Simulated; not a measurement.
# Mn4V2Ga2, PBE with spin-orbit coupling: a self-consistent calculation at fixed positions

Program: an electronic-structure code (development build), plane waves with its own PAW datasets. The cell is strained, with displaced atoms. It was generated, and needn't be a real material.

## Input

Lengths are in Å, energies in eV and positions fractional. Keys for the starting density, mixing and convergence are left out.

```yaml
crystal:
  lattice:
    - [-3.215127, -0.0359, 3.204998]
    - [3.112632, -0.013434, 3.102503]
    - [0.022465, 6.00996, -0.049334]
  atoms:
    - { symbol: Mn, position: [0.956179, 0.49343, 0.219629], spin: 4.5, spin_axis: [0.00374, 0.99996, -0.00821] }
    - { symbol: Mn, position: [0.520096, 0.994178, 0.735765], spin: 4.5, spin_axis: [0.00374, 0.99996, -0.00821] }
    - { symbol: Mn, position: [0.989985, 0.537193, 0.757739], spin: 4.5, spin_axis: [0.00374, 0.99996, -0.00821] }
    - { symbol: Mn, position: [0.531521, 0.012758, 0.244601], spin: 4.5, spin_axis: [0.00374, 0.99996, -0.00821] }
    - { symbol: V, position: [0.992283, 0.004552, 0.483095], spin: 2, spin_axis: [0.00374, 0.99996, -0.00821] }
    - { symbol: V, position: [0.510718, 0.525681, 0.999016], spin: 2, spin_axis: [0.00374, 0.99996, -0.00821] }
    - { symbol: Ga, position: [0.021496, 0.025145, 0.015687] }
    - { symbol: Ga, position: [0.502849, 0.483243, 0.513509] }
kpoints:
  mp_grid: { grid: [4, 4, 3], shift: [0.0, 0.5, 0.5] }
magnetization:
  noncollinear: true
  spin_orbit: true
scf:
  occupations: { method: fermi_dirac }
hamiltonian:
  pseudopotentials: { kind: paw_fr }
  xc: pbe
basis:
  ecutwfc: 420
```

## Result

- Free energy: -28987.2699 eV per cell, -3623.4087 eV per atom (its zero depends on the PAW datasets)
- Energy extrapolated to zero smearing: -28987.1634 eV per cell
- Valence electrons: 112
- k-points at the start of the run: 48
- Spin: spinor wavefunctions
- Total spin moment of the cell: about (-5.9, 3.4, 4.0) μB

Electrons near each atom are the smooth valence density's integral over a sphere (radii in Å: Mn 1.40, V 1.40, Ga 1.40). The spheres may overlap, only waves up to 11 Å⁻¹ are summed, and the values aren't ionic charges. The spin moments are the program's own, under a smooth weight round each atom that overlaps its neighbours', so an atom can show some of a neighbour's spin and they needn't add up to the total.

| Atom | Electrons | Spin moment (x, y, z), μB |
|---|---|---|
| Mn 1 | 14.53 | -1.89, 1.07, 1.25 |
| Mn 2 | 14.38 | -2.08, 1.19, 1.40 |
| Mn 3 | 14.39 | -2.10, 1.20, 1.40 |
| Mn 4 | 14.47 | -1.96, 1.11, 1.29 |
| V 5 | 12.11 | 1.17, -0.66, -0.78 |
| V 6 | 12.22 | 1.06, -0.60, -0.71 |
| Ga 7 | 12.25 | -0.01, 0.01, 0.01 |
| Ga 8 | 12.18 | 0.00, 0.00, 0.00 |

Long-wave Fourier components of the smooth valence density, as the integral over the cell of the density times exp(-iG·r), in electrons:

| h k l | d, Å | Re | Im |
|---|---|---|---|
| 0 0 1 | 6.009 | 2.53 | -1.14 |
| 1 0 0 | 4.539 | -0.24 | 8.28 |
| 0 1 0 | 4.395 | 0.35 | 0.39 |
| 1 0 -1 | 3.651 | 1.27 | 1.64 |
| 1 0 1 | 3.594 | 7.48 | -3.12 |
| 0 1 -1 | 3.558 | 2.29 | 3.97 |
| 0 1 1 | 3.537 | -6.85 | -1.52 |
| 1 -1 0 | 3.163 | -6.07 | -2.08 |
| 1 1 0 | 3.152 | -6.42 | -1.31 |
| 0 0 2 | 3.005 | -6.24 | -6.92 |
| 1 1 -1 | 2.810 | 0.96 | -4.11 |
| 1 -1 -1 | 2.807 | -2.06 | 1.50 |
| 1 -1 1 | 2.791 | -1.28 | -0.10 |
| 1 1 1 | 2.773 | -5.38 | -7.45 |

This state isn't known to be the ground state.
